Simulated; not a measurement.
# Cu2O4Cr2, r2SCAN +U: a self-consistent calculation at fixed positions

Program: an electronic-structure code (development build), plane waves with its own PAW datasets. The cell matches entry 8104065 of the Crystallography Open Database, at 0.979 times its volume per atom.

## Input

Lengths are in Å, energies in eV and positions fractional. Keys for the starting density, mixing and convergence are left out.

```yaml
crystal:
  lattice:
    - [2.95323893, 0.0, 0.0]
    - [-1.47661946, 2.55758038, 0.0]
    - [0.0, 0.0, 11.32041821]
  atoms:
    - { symbol: Cu, position: [0.3333, 0.6667, 0.25], spin: 1.0 }
    - { symbol: Cu, position: [0.6666, 0.3333, 0.75], spin: -1.0 }
    - { symbol: O, position: [0.3333, 0.6667, 0.0881] }
    - { symbol: O, position: [0.6666, 0.3333, 0.5881] }
    - { symbol: O, position: [0.3333, 0.6667, 0.4119] }
    - { symbol: O, position: [0.6667, 0.3334, 0.9119] }
    - { symbol: Cr, position: [0.0, 0.0, 0.0], spin: 3.0 }
    - { symbol: Cr, position: [0.0, 0.0, 0.5], spin: -3.0 }
kpoints:
  mp_grid: { grid: [7, 7, 2], shift: [0.0, 0.0, 0.5] }
magnetization:
  spin_polarized: true
scf:
  occupations: { method: fermi_dirac }
hamiltonian:
  pseudopotentials: { kind: paw }
  xc: r2scan
  hubbard:
    projectors: all-electron-ortho-atomic
    sites:
      - { species: Cr, l: d, u: 2.06, j: 0.49 }
      - { species: Cu, l: d, u: 5.1, j: 0.59 }
basis:
  ecutwfc: 500
```

## Result

- Free energy: -22303.2792 eV per cell, -2787.9099 eV per atom (its zero depends on the PAW datasets)
- Energy extrapolated to zero smearing: -22303.2792 eV per cell
- Valence electrons: 90
- k-points at the start of the run: 49
- Spin: collinear
- Total spin moment of the cell: about 0.0 μB

Electrons near each atom are the smooth valence density's integral over a sphere (radii in Å: Cu 1.40, O 0.95, Cr 1.40). The spheres may overlap, only waves up to 11 Å⁻¹ are summed, and the values aren't ionic charges. The spin moments are the program's own, from other spheres that don't overlap.

| Atom | Electrons | Spin moment, μB |
|---|---|---|
| Cu 1 | 19.05 | 0.00 |
| Cu 2 | 19.05 | 0.00 |
| O 3 | 5.84 | 0.02 |
| O 4 | 5.84 | -0.02 |
| O 5 | 5.84 | -0.02 |
| O 6 | 5.84 | 0.02 |
| Cr 7 | 14.18 | 2.42 |
| Cr 8 | 14.18 | -2.42 |

Long-wave Fourier components of the smooth valence density, as its integral over the cell times exp(-iG·r), in electrons:

| h k l | d, Å | Re | Im |
|---|---|---|---|
| 0 0 2 | 5.660 | -0.62 | 0.00 |
| 0 0 4 | 2.830 | 36.0 | 0.00 |
| 0 1 0 | 2.558 | -4.86 | 0.00 |
| 1 0 0 | 2.558 | -4.87 | -0.01 |
| 1 -1 0 | 2.558 | -4.87 | -0.01 |
| 0 1 1 | 2.495 | 30.1 | 0.00 |
| 0 1 -1 | 2.495 | -30.1 | 0.00 |
| 1 0 1 | 2.495 | -30.1 | -0.01 |
| 1 0 -1 | 2.495 | 30.1 | 0.01 |
| 1 -1 1 | 2.495 | 30.1 | 0.01 |
| 1 -1 -1 | 2.495 | -30.1 | -0.01 |
| 0 1 2 | 2.331 | 24.9 | 0.00 |
| 0 1 -2 | 2.331 | 24.9 | 0.00 |
| 1 0 2 | 2.331 | 24.9 | 0.01 |

This state isn't known to be the ground state.
